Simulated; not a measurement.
# IrLa2In8, a composed functional: a self-consistent calculation at fixed positions

Program: an electronic-structure code (development build), plane waves with its own PAW datasets. The cell matches entry 4000240 of the Crystallography Open Database, at 0.995 times its volume per atom.

## Input

Lengths are in Å, energies in eV and positions fractional. Keys for the starting density, mixing and convergence are left out.

```yaml
crystal:
  lattice:
    - [4.698742, 0.0, 0.0]
    - [0.0, 4.698742, 0.0]
    - [0.0, 0.0, 12.293012]
  atoms:
    - { symbol: Ir, position: [0.0, 0.0, 0.5] }
    - { symbol: La, position: [0.0, 0.0, 0.80526] }
    - { symbol: La, position: [0.0, 0.0, 0.19474] }
    - { symbol: In, position: [0.5, 0.0, 0.0] }
    - { symbol: In, position: [0.0, 0.5, 0.0] }
    - { symbol: In, position: [0.0, 0.5, 0.61836] }
    - { symbol: In, position: [0.5, 0.0, 0.61836] }
    - { symbol: In, position: [0.0, 0.5, 0.38164] }
    - { symbol: In, position: [0.5, 0.0, 0.38164] }
    - { symbol: In, position: [0.5, 0.5, 0.80366] }
    - { symbol: In, position: [0.5, 0.5, 0.19634] }
kpoints:
  mp_grid: { grid: [4, 4, 2], shift: [0.5, 0.5, 0.0] }
magnetization:
  spin_polarized: false
scf:
  occupations: { method: fermi_dirac }
  lower_state_search: "off"
hamiltonian:
  pseudopotentials: { kind: paw }
  xc: { exchange: { rpw86: 0.29, b88: 0.71 }, correlation: pbe }
basis:
  ecutwfc: 420
```

## Result

- Free energy: -69563.0356 eV per cell, -6323.9123 eV per atom (its zero depends on the PAW datasets)
- Energy extrapolated to zero smearing: -69562.9409 eV per cell
- Valence electrons: 143
- k-points at the start of the run: 6
- Spin: not polarised

Electrons near each atom are the smooth valence density's integral over a sphere (radii in Å: Ir 1.40, La 1.40, In 1.40). The spheres may overlap, only waves up to 11 Å⁻¹ are summed, and the values aren't ionic charges.

| Atom | Electrons |
|---|---|
| Ir 1 | 16.01 |
| La 2 | 8.30 |
| La 3 | 8.30 |
| In 4 | 11.46 |
| In 5 | 11.46 |
| In 6 | 11.56 |
| In 7 | 11.56 |
| In 8 | 11.56 |
| In 9 | 11.56 |
| In 10 | 11.49 |
| In 11 | 11.49 |

Long-wave Fourier components of the smooth valence density, as its integral over the cell times exp(-iG·r), in electrons:

| h k l | d, Å | Re | Im |
|---|---|---|---|
| 0 0 1 | 12.293 | -13.0 | 0.00 |
| 0 0 2 | 6.146 | 10.6 | 0.00 |
| 0 1 0 | 4.699 | 7.39 | 0.00 |
| 1 0 0 | 4.699 | 7.39 | 0.00 |
| 0 1 1 | 4.389 | -15.2 | 0.00 |
| 0 1 -1 | 4.389 | -15.2 | 0.00 |
| 1 0 1 | 4.389 | -15.2 | 0.00 |
| 1 0 -1 | 4.389 | -15.2 | 0.00 |
| 0 0 3 | 4.098 | 2.71 | 0.00 |
| 0 1 2 | 3.733 | 17.6 | 0.00 |
| 0 1 -2 | 3.733 | 17.6 | 0.00 |
| 1 0 2 | 3.733 | 17.6 | 0.00 |
| 1 0 -2 | 3.733 | 17.6 | 0.00 |
| 1 1 0 | 3.322 | -12.7 | 0.00 |

This state isn't known to be the ground state.
